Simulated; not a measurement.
# O4Er4Sn4, PBE +U: a self-consistent calculation at fixed positions

Program: an electronic-structure code (development build), plane waves with its own PAW datasets. The cell is a known structure type with other elements put in, at an estimated volume. It was generated, and needn't be a real material.

## Input

Lengths are in Å, energies in eV and positions fractional. Keys for the starting density, mixing and convergence are left out.

```yaml
crystal:
  lattice:
    - [7.76394031, 0.0, 0.0]
    - [0.0, 3.88197015, 0.0]
    - [0.0, 0.0, 7.95031313]
  atoms:
    - { symbol: O, position: [0.125, 0.25, 0.1681] }
    - { symbol: O, position: [0.625, 0.25, 0.1681] }
    - { symbol: O, position: [0.375, 0.75, 0.8319] }
    - { symbol: O, position: [0.875, 0.75, 0.8319] }
    - { symbol: Er, position: [0.125, 0.25, 0.83066], spin: 3.0 }
    - { symbol: Er, position: [0.625, 0.25, 0.83066], spin: 3.0 }
    - { symbol: Er, position: [0.375, 0.75, 0.16934], spin: -3.0 }
    - { symbol: Er, position: [0.875, 0.75, 0.16934], spin: -3.0 }
    - { symbol: Sn, position: [0.125, 0.25, 0.44808] }
    - { symbol: Sn, position: [0.625, 0.25, 0.44808] }
    - { symbol: Sn, position: [0.375, 0.75, 0.55192] }
    - { symbol: Sn, position: [0.875, 0.75, 0.55192] }
kpoints:
  mp_grid: { grid: [3, 5, 3], shift: [0.5, 0.0, 0.5] }
magnetization:
  spin_polarized: true
scf:
  occupations: { method: fermi_dirac, width: 0.0273 }
hamiltonian:
  pseudopotentials: { kind: paw }
  xc: pbe
  hubbard:
    projectors: all-electron-ortho-atomic
    sites: [{ species: Er, l: f, u: 7.41, j: 0.71 }]
basis:
  ecutwfc: 420
```

## Result

- Free energy: -74719.5502 eV per cell, -6226.6292 eV per atom (its zero depends on the PAW datasets)
- Energy extrapolated to zero smearing: -74719.5463 eV per cell
- Valence electrons: 168
- k-points at the start of the run: 23 (the crystal's symmetry wasn't imposed)
- Spin: collinear
- Total spin moment of the cell: about 0.0 μB

Electrons near each atom are the smooth valence density's integral over a sphere (radii in Å: O 0.95, Er 1.40, Sn 1.40). The spheres may overlap, only waves up to 11 Å⁻¹ are summed, and the values aren't ionic charges. The spin moments are the program's own, from other spheres that don't overlap.

| Atom | Electrons | Spin moment, μB |
|---|---|---|
| O 1 | 5.55 | 0.01 |
| O 2 | 5.55 | 0.01 |
| O 3 | 5.55 | -0.01 |
| O 4 | 5.55 | -0.01 |
| Er 5 | 20.01 | 2.01 |
| Er 6 | 20.01 | 2.01 |
| Er 7 | 20.01 | -2.01 |
| Er 8 | 20.01 | -2.01 |
| Sn 9 | 12.44 | 0.00 |
| Sn 10 | 12.44 | 0.00 |
| Sn 11 | 12.44 | 0.00 |
| Sn 12 | 12.44 | 0.00 |

Long-wave Fourier components of the smooth valence density, as its integral over the cell times exp(-iG·r), in electrons:

| h k l | d, Å | Re | Im |
|---|---|---|---|
| 0 0 1 | 7.950 | 2.54 | 0.00 |
| 0 0 2 | 3.975 | -14.5 | 0.00 |
| 2 0 1 | 3.488 | 27.2 | 0.00 |
| 2 0 -1 | 3.488 | -27.2 | 0.00 |
| 0 1 1 | 3.488 | 27.2 | 0.00 |
| 0 1 -1 | 3.488 | -27.2 | 0.00 |
| 2 0 2 | 2.777 | 50.9 | 0.00 |
| 2 0 -2 | 2.777 | -50.9 | 0.00 |
| 0 1 2 | 2.777 | 50.9 | 0.00 |
| 0 1 -2 | 2.777 | -50.9 | 0.00 |
| 2 1 0 | 2.745 | -102 | 0.00 |
| 2 -1 0 | 2.745 | 102 | 0.00 |
| 0 0 3 | 2.650 | -87.1 | 0.00 |
| 2 1 1 | 2.595 | -7.02 | 0.02 |

This state isn't known to be the ground state. An open f shell has many self-consistent states, and a run often ends in a higher one.
